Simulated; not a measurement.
# Li2U2N4, r2SCAN: a self-consistent calculation at fixed positions

Program: an electronic-structure code (development build), plane waves with its own PAW datasets. The cell matches entry 1532606 of the Crystallography Open Database, at 1.024 times its volume per atom.

## Input

Lengths are in Å, energies in eV and positions fractional. Keys for the starting density, mixing and convergence are left out.

```yaml
crystal:
  lattice:
    - [0.0, 4.424909, 0.0]
    - [4.424909, 0.0, 0.0]
    - [2.212454, 2.212454, -5.564821]
  atoms:
    - { symbol: Li, position: [0.625, 0.375, 0.25] }
    - { symbol: Li, position: [0.375, 0.625, 0.75] }
    - { symbol: U, position: [0.875, 0.125, 0.75] }
    - { symbol: U, position: [0.125, 0.875, 0.25] }
    - { symbol: "N", position: [0.33425, 0.08425, 0.8315] }
    - { symbol: "N", position: [0.08425, 0.33425, 0.3315] }
    - { symbol: "N", position: [0.66575, 0.91575, 0.1685] }
    - { symbol: "N", position: [0.91575, 0.66575, 0.6685] }
kpoints:
  mp_grid: { grid: [5, 5, 3], shift: [0.5, 0.5, 0.5] }
magnetization:
  spin_polarized: false
scf:
  occupations: { method: fermi_dirac, width: 0.061 }
  lower_state_search: standard
hamiltonian:
  pseudopotentials: { kind: paw }
  xc: r2scan
basis:
  ecutwfc: 500
```

## Result

- Free energy: -30158.3242 eV per cell, -3769.7905 eV per atom (its zero depends on the PAW datasets)
- Energy extrapolated to zero smearing: -30158.2622 eV per cell
- Valence electrons: 54
- k-points at the start of the run: 24
- Spin: not polarised

Electrons near each atom are the smooth valence density's integral over a sphere (radii in Å: Li 1.40, U 1.40, N 1.02). The spheres may overlap, only waves up to 11 Å⁻¹ are summed, and the values aren't ionic charges.

| Atom | Electrons |
|---|---|
| Li 1 | 2.90 |
| Li 2 | 2.90 |
| U 3 | 11.12 |
| U 4 | 11.12 |
| N 5 | 4.94 |
| N 6 | 4.94 |
| N 7 | 4.94 |
| N 8 | 4.94 |

Long-wave Fourier components of the smooth valence density, as the integral over the cell of the density times exp(-iG·r), in electrons:

| h k l | d, Å | Re | Im |
|---|---|---|---|
| 0 1 0 | 4.112 | 11.5 | 0.00 |
| 0 1 1 | 4.112 | 11.5 | 0.00 |
| 1 0 0 | 4.112 | 11.5 | 0.00 |
| 1 0 1 | 4.112 | -11.5 | 0.00 |
| 0 1 2 | 2.843 | 2.26 | 0.00 |
| 0 1 -1 | 2.843 | 2.26 | 0.00 |
| 1 0 2 | 2.843 | 2.26 | 0.00 |
| 1 0 -1 | 2.843 | -2.26 | 0.00 |
| 0 0 2 | 2.782 | -19.9 | 0.00 |
| 1 1 0 | 2.727 | 1.42 | 0.00 |
| 1 1 2 | 2.727 | -1.42 | 0.00 |
| 1 -1 1 | 2.727 | -1.42 | 0.00 |
| 1 -1 -1 | 2.727 | 1.42 | 0.00 |
| 0 2 1 | 2.212 | 18.5 | 0.00 |

This state isn't known to be the ground state.
